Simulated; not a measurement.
# AlOs, PBE0: a self-consistent calculation at fixed positions

Program: an electronic-structure code (development build), plane waves with its own PAW datasets. The cell is a known structure type with other elements put in, at an estimated volume. It was generated, and needn't be a real material.

## Input

Lengths are in Å, energies in eV and positions fractional. Keys for the starting density, mixing and convergence are left out.

```yaml
crystal:
  lattice:
    - [2.945328, 0.0, 0.0]
    - [0.0, 2.945328, 0.0]
    - [0.0, 0.0, 2.945328]
  atoms:
    - { symbol: Al, position: [0.5, 0.5, 0.5] }
    - { symbol: Os, position: [0.0, 0.0, 0.0] }
kpoints:
  mp_grid: { grid: [4, 4, 4], shift: [0, 0, 0] }
magnetization:
  spin_polarized: false
scf:
  occupations: { method: fermi_dirac }
hamiltonian:
  pseudopotentials: { kind: paw }
  xc: pbe0
basis:
  ecutwfc: 420
```

## Result

The hybrid ran on the mesh above. Its free energy and density were then corrected to a 6×6×6 mesh, by adding the change that a PBE run showed between the two meshes.

- Free energy: -11922.2305 eV per cell, -5961.1152 eV per atom (its zero depends on the PAW datasets)
- Valence electrons: 19
- k-points at the start of the run: 10
- Spin: not polarised

Electrons near each atom are the smooth valence density's integral over a sphere (radii in Å: Al 1.40, Os 1.40). The spheres may overlap, only waves up to 11 Å⁻¹ are summed, and the values aren't ionic charges.

| Atom | Electrons |
|---|---|
| Al 1 | 3.00 |
| Os 2 | 15.27 |

Long-wave Fourier components of the smooth valence density, as its integral over the cell times exp(-iG·r), in electrons:

| h k l | d, Å | Re | Im |
|---|---|---|---|
| 0 0 1 | 2.945 | 8.46 | 0.00 |
| 0 1 0 | 2.945 | 8.46 | 0.00 |
| 1 0 0 | 2.945 | 8.46 | 0.00 |
| 0 1 1 | 2.083 | 5.35 | 0.00 |
| 0 1 -1 | 2.083 | 5.35 | 0.00 |
| 1 0 1 | 2.083 | 5.35 | 0.00 |
| 1 0 -1 | 2.083 | 5.35 | 0.00 |
| 1 1 0 | 2.083 | 5.35 | 0.00 |
| 1 -1 0 | 2.083 | 5.35 | 0.00 |
| 1 1 1 | 1.700 | 3.77 | 0.00 |
| 1 1 -1 | 1.700 | 3.77 | 0.00 |
| 1 -1 1 | 1.700 | 3.77 | 0.00 |
| 1 -1 -1 | 1.700 | 3.77 | 0.00 |
| 0 0 2 | 1.473 | 2.24 | 0.00 |

This state isn't known to be the ground state.
